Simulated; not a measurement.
# LaBi2Si2, r2SCAN: a self-consistent calculation at fixed positions

Program: an electronic-structure code (development build), plane waves with its own PAW datasets. The cell is a known structure type with other elements put in, then strained and with its atoms displaced. It was generated, and needn't be a real material.

## Input

Lengths are in Å, energies in eV and positions fractional. Keys for the starting density, mixing and convergence are left out.

```yaml
crystal:
  lattice:
    - [-0.13161, 4.745216, 0.013988]
    - [4.805308, -0.13161, 0.022804]
    - [2.310555, 2.290674, -5.741808]
  atoms:
    - { symbol: La, position: [0.993449, 0.01339, 0.995271] }
    - { symbol: Bi, position: [0.782838, 0.190566, 0.531072] }
    - { symbol: Bi, position: [0.240336, 0.745845, 0.502328] }
    - { symbol: Si, position: [0.406788, 0.38555, 0.184942] }
    - { symbol: Si, position: [0.636316, 0.627552, 0.734393] }
kpoints:
  mp_grid: { grid: [4, 4, 3], shift: [0.5, 0.5, 0.0] }
magnetization:
  spin_polarized: false
scf:
  occupations: { method: fermi_dirac }
  lower_state_search: "off"
hamiltonian:
  pseudopotentials: { kind: paw }
  xc: r2scan
basis:
  ecutwfc: 500
```

## Result

- Free energy: -32363.6542 eV per cell, -6472.7308 eV per atom (its zero depends on the PAW datasets)
- Energy extrapolated to zero smearing: -32363.5951 eV per cell
- Valence electrons: 49
- k-points at the start of the run: 24
- Spin: not polarised

Electrons near each atom are the smooth valence density's integral over a sphere (radii in Å: La 1.40, Bi 1.40, Si 1.40). The spheres may overlap, only waves up to 11 Å⁻¹ are summed, and the values aren't ionic charges.

| Atom | Electrons |
|---|---|
| La 1 | 8.12 |
| Bi 2 | 13.01 |
| Bi 3 | 12.96 |
| Si 4 | 3.09 |
| Si 5 | 3.38 |

Long-wave Fourier components of the smooth valence density, as its integral over the cell times exp(-iG·r), in electrons:

| h k l | d, Å | Re | Im |
|---|---|---|---|
| 0 0 1 | 5.760 | -15.5 | 3.02 |
| 0 1 0 | 4.446 | 6.84 | 0.25 |
| 0 1 1 | 4.415 | 1.12 | -1.26 |
| 1 0 0 | 4.393 | 5.94 | 0.50 |
| 1 0 1 | 4.374 | -1.75 | 0.94 |
| 1 -1 0 | 3.470 | -8.78 | 5.04 |
| 1 1 1 | 3.283 | -10.2 | -0.25 |
| 0 1 -1 | 3.013 | 1.15 | -2.10 |
| 1 0 -1 | 2.993 | 4.28 | -0.48 |
| 0 1 2 | 2.985 | 4.61 | 0.37 |
| 1 -1 1 | 2.975 | 17.5 | -4.63 |
| 1 0 2 | 2.975 | 9.42 | -0.57 |
| 1 -1 -1 | 2.969 | 19.3 | -2.35 |
| 0 0 2 | 2.880 | 16.7 | -3.80 |

This state isn't known to be the ground state.
